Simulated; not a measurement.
# SeLa, r2SCAN: a self-consistent calculation at fixed positions

Program: an electronic-structure code (development build), plane waves with its own PAW datasets. The cell is a known structure type with other elements put in, at an estimated volume. It was generated, and needn't be a real material.

## Input

Lengths are in Å, energies in eV and positions fractional. Keys for the starting density, mixing and convergence are left out.

```yaml
crystal:
  lattice:
    - [0.0, 3.135185, 3.135185]
    - [3.135185, 0.0, 3.135185]
    - [3.135185, 3.135185, 0.0]
  atoms:
    - { symbol: Se, position: [0.5, 0.5, 0.5] }
    - { symbol: La, position: [0.0, 0.0, 0.0] }
kpoints:
  mp_grid: { grid: [5, 5, 5], shift: [0.0, 0.0, 0.0] }
magnetization:
  spin_polarized: false
scf:
  occupations: { method: fermi_dirac, width: 0.1259 }
  lower_state_search: "off"
hamiltonian:
  pseudopotentials: { kind: paw }
  xc: r2scan
basis:
  ecutwfc: 500
```

## Result

- Free energy: -11747.2850 eV per cell, -5873.6425 eV per atom (its zero depends on the PAW datasets)
- Energy extrapolated to zero smearing: -11747.2533 eV per cell
- Valence electrons: 27
- k-points at the start of the run: 10
- Spin: not polarised

Electrons near each atom are the smooth valence density's integral over a sphere (radii in Å: Se 1.40, La 1.40). The spheres may overlap, only waves up to 11 Å⁻¹ are summed, and the values aren't ionic charges.

| Atom | Electrons |
|---|---|
| Se 1 | 15.16 |
| La 2 | 8.20 |

Long-wave Fourier components of the smooth valence density, as its integral over the cell times exp(-iG·r), in electrons:

| h k l | d, Å | Re | Im |
|---|---|---|---|
| 0 1 0 | 3.620 | -6.97 | 0.00 |
| 1 0 0 | 3.620 | -6.97 | 0.00 |
| 0 0 1 | 3.620 | -6.97 | 0.00 |
| 1 1 1 | 3.620 | -6.97 | 0.00 |
| 0 1 1 | 3.135 | 15.5 | 0.00 |
| 1 0 1 | 3.135 | 15.5 | 0.00 |
| 1 1 0 | 3.135 | 15.5 | 0.00 |
| 0 1 -1 | 2.217 | 10.6 | 0.00 |
| 1 0 -1 | 2.217 | 10.6 | 0.00 |
| 1 1 2 | 2.217 | 10.6 | 0.00 |
| 1 2 1 | 2.217 | 10.6 | 0.00 |
| 1 -1 0 | 2.217 | 10.6 | 0.00 |
| 2 1 1 | 2.217 | 10.6 | 0.00 |
| 0 2 1 | 1.891 | -6.14 | 0.00 |

This state isn't known to be the ground state.
